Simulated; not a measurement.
# O4F4Sb4, a composed functional: a self-consistent calculation at fixed positions

Program: an electronic-structure code (development build), plane waves with its own PAW datasets. The cell is a known structure type with other elements put in, at an estimated volume, with no exact symmetry. It was generated, and needn't be a real material.

## Input

Lengths are in Å, energies in eV and positions fractional. Keys for the starting density, mixing and convergence are left out.

```yaml
crystal:
  lattice:
    - [8.92388138, 0.03566142, 0.01805326]
    - [0.01647423, 4.09344475, -0.00768297]
    - [0.01115585, -0.01027752, 5.43030745]
  atoms:
    - { symbol: O, position: [0.09568, 0.747431, 0.091319] }
    - { symbol: O, position: [0.447378, 0.265059, 0.625907] }
    - { symbol: O, position: [0.536445, 0.766589, 0.366972] }
    - { symbol: O, position: [0.964109, 0.263082, 0.93722] }
    - { symbol: F, position: [0.253583, 0.259552, 0.096692] }
    - { symbol: F, position: [0.245081, 0.760826, 0.580436] }
    - { symbol: F, position: [0.768848, 0.236059, 0.470739] }
    - { symbol: F, position: [0.732739, 0.723765, 0.979419] }
    - { symbol: Sb, position: [0.073375, 0.273119, 0.23736] }
    - { symbol: Sb, position: [0.442059, 0.723204, 0.730628] }
    - { symbol: Sb, position: [0.574208, 0.304286, 0.279617] }
    - { symbol: Sb, position: [0.911684, 0.788993, 0.78677] }
kpoints:
  mp_grid: { grid: [2, 5, 4], shift: [0.5, 0.5, 0.5] }
magnetization:
  spin_polarized: false
scf:
  occupations: { method: fermi_dirac, width: 0.0285 }
  lower_state_search: "off"
hamiltonian:
  pseudopotentials: { kind: paw }
  xc: { exchange: r2scan, correlation: pbesol }
basis:
  ecutwfc: 500
```

## Result

- Free energy: -31557.2532 eV per cell, -2629.7711 eV per atom (its zero depends on the PAW datasets)
- Energy extrapolated to zero smearing: -31557.2532 eV per cell
- Valence electrons: 112
- k-points at the start of the run: 20
- Spin: not polarised

Electrons near each atom are the smooth valence density's integral over a sphere (radii in Å: O 0.95, F 0.96, Sb 1.40). The spheres may overlap, only waves up to 11 Å⁻¹ are summed, and the values aren't ionic charges.

| Atom | Electrons |
|---|---|
| O 1 | 5.67 |
| O 2 | 5.78 |
| O 3 | 5.78 |
| O 4 | 5.81 |
| F 5 | 6.87 |
| F 6 | 6.76 |
| F 7 | 6.74 |
| F 8 | 6.78 |
| Sb 9 | 13.74 |
| Sb 10 | 13.25 |
| Sb 11 | 13.08 |
| Sb 12 | 12.96 |

Long-wave Fourier components of the smooth valence density, as its integral over the cell times exp(-iG·r), in electrons:

| h k l | d, Å | Re | Im |
|---|---|---|---|
| 1 0 0 | 8.924 | -1.65 | -0.37 |
| 0 0 1 | 5.430 | 1.90 | -2.20 |
| 1 0 1 | 4.647 | 17.9 | -1.69 |
| 1 0 -1 | 4.630 | 21.9 | 1.40 |
| 2 0 0 | 4.462 | 17.7 | -2.26 |
| 0 1 0 | 4.093 | -5.14 | 0.17 |
| 1 1 0 | 3.732 | 4.51 | -2.68 |
| 1 -1 0 | 3.709 | 5.43 | 4.13 |
| 2 0 1 | 3.454 | -36.7 | -1.76 |
| 2 0 -1 | 3.441 | 36.0 | -3.54 |
| 0 1 -1 | 3.275 | 30.9 | -1.18 |
| 0 1 1 | 3.263 | -33.5 | 7.55 |
| 1 1 -1 | 3.078 | -14.3 | -4.70 |
| 1 1 1 | 3.073 | -22.1 | 3.05 |

This state isn't known to be the ground state.
